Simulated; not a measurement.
# CaBi6Pd, PBE: a self-consistent calculation at fixed positions

Program: an electronic-structure code (development build), plane waves with its own PAW datasets. The cell is a known structure type with other elements put in, then strained and with its atoms displaced. It was generated, and needn't be a real material.

## Input

Lengths are in Å, energies in eV and positions fractional. Keys for the starting density, mixing and convergence are left out.

```yaml
crystal:
  lattice:
    - [3.327868, 5.849971, -0.048506]
    - [-3.266547, 5.814567, -0.009064]
    - [-3.323947, 1.895237, 6.087675]
  atoms:
    - { symbol: Ca, position: [0.493077, 0.983101, 0.504545] }
    - { symbol: Bi, position: [0.279074, 0.817397, 0.837693] }
    - { symbol: Bi, position: [0.888911, 0.48548, 0.758162] }
    - { symbol: Bi, position: [0.670777, 0.056273, 0.759005] }
    - { symbol: Bi, position: [0.794555, 0.171601, 0.205591] }
    - { symbol: Bi, position: [0.089324, 0.52946, 0.217613] }
    - { symbol: Bi, position: [0.301299, 0.917704, 0.197878] }
    - { symbol: Pd, position: [0.963814, 0.050324, 0.978492] }
kpoints:
  mp_grid: { grid: [4, 4, 3], shift: [0.0, 0.5, 0.0] }
magnetization:
  spin_polarized: false
scf:
  occupations: { method: gaussian, width: 0.0354 }
  lower_state_search: "off"
hamiltonian:
  pseudopotentials: { kind: paw }
  xc: pbe
basis:
  ecutwfc: 420
```

## Result

- Free energy: -83159.9467 eV per cell, -10394.9933 eV per atom (its zero depends on the PAW datasets)
- Energy extrapolated to zero smearing: -83159.9453 eV per cell
- Valence electrons: 118
- k-points at the start of the run: 24
- Spin: not polarised

Electrons near each atom are the smooth valence density's integral over a sphere (radii in Å: Ca 1.40, Bi 1.40, Pd 1.40). The spheres may overlap, only waves up to 11 Å⁻¹ are summed, and the values aren't ionic charges.

| Atom | Electrons |
|---|---|
| Ca 1 | 9.04 |
| Bi 2 | 13.01 |
| Bi 3 | 13.11 |
| Bi 4 | 13.01 |
| Bi 5 | 13.16 |
| Bi 6 | 12.87 |
| Bi 7 | 13.20 |
| Pd 8 | 18.72 |

Long-wave Fourier components of the smooth valence density, as its integral over the cell times exp(-iG·r), in electrons:

| h k l | d, Å | Re | Im |
|---|---|---|---|
| 0 0 1 | 6.077 | 25.4 | 1.96 |
| 1 1 0 | 5.571 | 12.5 | -7.20 |
| 1 0 0 | 5.473 | 18.1 | 3.42 |
| 0 1 1 | 5.461 | 5.92 | 1.20 |
| 1 0 -1 | 4.907 | 36.9 | 2.86 |
| 1 1 1 | 4.890 | 30.8 | -9.28 |
| 0 1 0 | 4.830 | 30.0 | -0.80 |
| 1 1 -1 | 3.609 | 23.2 | -0.31 |
| 0 1 2 | 3.573 | 8.69 | 1.39 |
| 1 0 1 | 3.549 | 8.28 | -6.81 |
| 2 1 0 | 3.365 | -5.82 | 1.09 |
| 1 2 1 | 3.334 | -11.8 | -6.40 |
| 1 -1 -1 | 3.297 | 2.65 | 5.03 |
| 1 0 -2 | 3.103 | -5.26 | -2.87 |

This state isn't known to be the ground state.
